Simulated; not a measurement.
# K2TiF6Br, a composed functional: a self-consistent calculation at fixed positions

Program: an electronic-structure code (development build), plane waves with its own PAW datasets. The cell is a crystal's, with a point defect. It was generated, and needn't be a real material.

## Input

Lengths are in Å, energies in eV and positions fractional. Keys for the starting density, mixing and convergence are left out.

```yaml
crystal:
  lattice:
    - [3.052609, 5.368827, 0.002651]
    - [-3.021823, 5.351054, 0.039382]
    - [-0.029866, 0.019732, 4.984652]
  atoms:
    - { symbol: K, position: [0.334669, 0.344536, 0.672823] }
    - { symbol: K, position: [0.67133, 0.694364, 0.272168] }
    - { symbol: Ti, position: [0.993889, 0.004083, 0.010968] }
    - { symbol: F, position: [0.161934, 0.152903, 0.213503] }
    - { symbol: F, position: [0.707514, 0.166199, 0.220612] }
    - { symbol: F, position: [0.196541, 0.662583, 0.22811] }
    - { symbol: F, position: [0.314196, 0.814578, 0.785636] }
    - { symbol: F, position: [0.854484, 0.843677, 0.759895] }
    - { symbol: F, position: [0.878779, 0.25988, 0.748733] }
    - { symbol: Br, position: [0.914696, 0.202064, 0.449195] }
kpoints:
  mp_grid: { grid: [4, 4, 4], shift: [0.5, 0.0, 0.0] }
magnetization:
  spin_polarized: false
scf:
  occupations: { method: fermi_dirac }
  lower_state_search: "off"
hamiltonian:
  pseudopotentials: { kind: paw }
  xc: { exchange: { rpbe: 0.65, rpw86: 0.35 }, correlation: pbe }
basis:
  ecutwfc: 420
```

## Result

- Free energy: -13272.1760 eV per cell, -1327.2176 eV per atom (its zero depends on the PAW datasets)
- Energy extrapolated to zero smearing: -13272.0908 eV per cell
- Valence electrons: 79
- k-points at the start of the run: 32
- Spin: not polarised

Electrons near each atom are the smooth valence density's integral over a sphere (radii in Å: K 1.40, Ti 1.40, F 0.96, Br 1.40). The spheres may overlap, only waves up to 11 Å⁻¹ are summed, and the values aren't ionic charges.

| Atom | Electrons |
|---|---|
| K 1 | 7.81 |
| K 2 | 7.87 |
| Ti 3 | 11.90 |
| F 4 | 6.84 |
| F 5 | 6.89 |
| F 6 | 6.68 |
| F 7 | 6.69 |
| F 8 | 6.69 |
| F 9 | 7.07 |
| Br 10 | 8.76 |

Long-wave Fourier components of the smooth valence density, as its integral over the cell times exp(-iG·r), in electrons:

| h k l | d, Å | Re | Im |
|---|---|---|---|
| 1 1 0 | 5.360 | 18.6 | -1.88 |
| 1 0 0 | 5.298 | 17.1 | 1.10 |
| 0 1 0 | 5.271 | 14.2 | -4.42 |
| 0 0 1 | 4.984 | 5.84 | -2.84 |
| 1 1 1 | 3.664 | 5.38 | 0.77 |
| 0 1 1 | 3.648 | 9.91 | 5.38 |
| 1 0 -1 | 3.642 | 5.24 | -2.37 |
| 1 1 -1 | 3.636 | 12.1 | -0.23 |
| 1 0 1 | 3.618 | 9.02 | -1.07 |
| 0 1 -1 | 3.596 | 11.3 | 4.41 |
| 2 1 0 | 3.088 | 10.2 | -2.62 |
| 1 2 0 | 3.072 | 5.94 | -6.88 |
| 1 -1 0 | 3.037 | 7.56 | 9.81 |
| 2 2 0 | 2.680 | -6.38 | -0.31 |

This state isn't known to be the ground state.
